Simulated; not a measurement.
# SbO6EuBa2, PBE: a self-consistent calculation at fixed positions

Program: an electronic-structure code (development build), plane waves with its own PAW datasets. The cell is strained, with displaced atoms. It was generated, and needn't be a real material.

## Input

Lengths are in Å, energies in eV and positions fractional. Keys for the starting density, mixing and convergence are left out.

```yaml
crystal:
  lattice:
    - [-0.00348, 4.376901, 4.367761]
    - [4.371575, -0.000996, 4.365277]
    - [4.372124, 4.374966, -0.001545]
  atoms:
    - { symbol: Sb, position: [0.997897, 0.997035, 0.01017] }
    - { symbol: O, position: [0.743585, 0.246799, 0.23835] }
    - { symbol: O, position: [0.191374, 0.76872, 0.271927] }
    - { symbol: O, position: [0.196144, 0.772879, 0.765834] }
    - { symbol: O, position: [0.76678, 0.267857, 0.769147] }
    - { symbol: O, position: [0.196762, 0.243594, 0.785096] }
    - { symbol: O, position: [0.785774, 0.764047, 0.248399] }
    - { symbol: Eu, position: [0.507117, 0.499883, 0.522653] }
    - { symbol: Ba, position: [0.248017, 0.273295, 0.237903] }
    - { symbol: Ba, position: [0.772953, 0.75766, 0.749871] }
kpoints:
  mp_grid: { grid: [4, 4, 4], shift: [0.0, 0.0, 0.0] }
magnetization:
  spin_polarized: false
scf:
  occupations: { method: fermi_dirac }
  lower_state_search: "off"
hamiltonian:
  pseudopotentials: { kind: paw }
  xc: pbe
basis:
  ecutwfc: 420
```

## Result

- Free energy: -30557.8089 eV per cell, -3055.7809 eV per atom (its zero depends on the PAW datasets)
- Energy extrapolated to zero smearing: -30557.3602 eV per cell
- Valence electrons: 88
- k-points at the start of the run: 36
- Spin: not polarised

Electrons near each atom are the smooth valence density's integral over a sphere (radii in Å: Sb 1.40, O 0.95, Eu 1.40, Ba 1.40). The spheres may overlap, only waves up to 11 Å⁻¹ are summed, and the values aren't ionic charges.

| Atom | Electrons |
|---|---|
| Sb 1 | 13.79 |
| O 2 | 5.63 |
| O 3 | 5.66 |
| O 4 | 5.67 |
| O 5 | 5.66 |
| O 6 | 5.67 |
| O 7 | 5.70 |
| Eu 8 | 14.80 |
| Ba 9 | 7.32 |
| Ba 10 | 7.34 |

Long-wave Fourier components of the smooth valence density, as its integral over the cell times exp(-iG·r), in electrons:

| h k l | d, Å | Re | Im |
|---|---|---|---|
| 1 0 0 | 5.052 | 6.80 | 1.54 |
| 0 0 1 | 5.049 | 1.18 | 0.98 |
| 0 1 0 | 5.048 | -0.54 | 0.18 |
| 1 1 1 | 5.046 | 3.04 | 1.68 |
| 1 0 1 | 4.376 | 22.6 | -1.24 |
| 0 1 1 | 4.374 | 22.4 | -4.78 |
| 1 1 0 | 4.367 | 23.2 | 2.90 |
| 1 -1 0 | 3.095 | 17.5 | -4.06 |
| 1 1 2 | 3.093 | 16.4 | -5.08 |
| 1 0 -1 | 3.092 | 17.3 | 0.01 |
| 2 1 1 | 3.092 | 17.9 | -1.04 |
| 0 1 -1 | 3.091 | 16.6 | -0.15 |
| 1 2 1 | 3.089 | 16.3 | -5.20 |
| 2 0 1 | 2.639 | 0.05 | 1.87 |

This state isn't known to be the ground state.
